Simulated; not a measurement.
# Te4Gd2I4, r2SCAN: a self-consistent calculation at fixed positions

Program: an electronic-structure code (development build), plane waves with its own PAW datasets. The cell is a known structure type with other elements put in, at an estimated volume. It was generated, and needn't be a real material.

## Input

Lengths are in Å, energies in eV and positions fractional. Keys for the starting density, mixing and convergence are left out.

```yaml
crystal:
  lattice:
    - [7.66408, 0.0, 0.0]
    - [3.83204, -7.18871, 0.0]
    - [2.811169, 0.0, -7.221455]
  atoms:
    - { symbol: Te, position: [0.1343, 0.0, 0.6549] }
    - { symbol: Te, position: [0.8657, 0.0, 0.3451] }
    - { symbol: Gd, position: [0.1415, 0.717, 0.0] }
    - { symbol: Gd, position: [0.8585, 0.283, 0.0] }
    - { symbol: Te, position: [0.6537, 0.0, 0.125] }
    - { symbol: Te, position: [0.3463, 0.0, 0.875] }
    - { symbol: I, position: [0.4366, 0.5846, 0.2549] }
    - { symbol: I, position: [0.9788, 0.5846, 0.7451] }
    - { symbol: I, position: [0.5634, 0.4154, 0.7451] }
    - { symbol: I, position: [0.0212, 0.4154, 0.2549] }
kpoints:
  mp_grid: { grid: [3, 3, 3], shift: [0.0, 0.0, 0.0] }
magnetization:
  spin_polarized: false
scf:
  occupations: { method: fermi_dirac }
  lower_state_search: standard
hamiltonian:
  pseudopotentials: { kind: paw }
  xc: r2scan
basis:
  ecutwfc: 500
```

## Result

- Free energy: -76777.3884 eV per cell, -7677.7388 eV per atom (its zero depends on the PAW datasets)
- Energy extrapolated to zero smearing: -76777.1788 eV per cell
- Valence electrons: 168
- k-points at the start of the run: 10
- Spin: not polarised

Electrons near each atom are the smooth valence density's integral over a sphere (radii in Å: Te 1.40, Gd 1.40, I 1.40). The spheres may overlap, only waves up to 11 Å⁻¹ are summed, and the values aren't ionic charges.

| Atom | Electrons |
|---|---|
| Te 1 | 14.02 |
| Te 2 | 14.02 |
| Gd 3 | 15.71 |
| Gd 4 | 15.71 |
| Te 5 | 14.02 |
| Te 6 | 14.02 |
| I 7 | 15.10 |
| I 8 | 15.10 |
| I 9 | 15.10 |
| I 10 | 15.10 |

Long-wave Fourier components of the smooth valence density, as its integral over the cell times exp(-iG·r), in electrons:

| h k l | d, Å | Re | Im |
|---|---|---|---|
| 0 0 1 | 7.221 | 34.0 | 0.00 |
| 0 1 0 | 7.189 | -2.41 | 0.00 |
| 1 0 0 | 6.396 | 24.2 | 0.00 |
| 1 1 0 | 6.396 | 24.2 | 0.00 |
| 1 0 1 | 5.817 | 15.2 | 0.00 |
| 1 1 1 | 5.817 | 15.2 | 0.00 |
| 0 1 1 | 5.095 | -0.57 | 0.00 |
| 0 1 -1 | 5.095 | -0.57 | 0.00 |
| 1 0 -1 | 4.164 | -16.6 | 0.00 |
| 1 1 -1 | 4.164 | -16.6 | 0.00 |
| 1 2 0 | 3.980 | -24.9 | 0.00 |
| 1 -1 0 | 3.980 | -24.9 | 0.00 |
| 1 2 1 | 3.828 | 22.1 | 0.00 |
| 1 -1 1 | 3.828 | 22.1 | 0.00 |

This state isn't known to be the ground state.
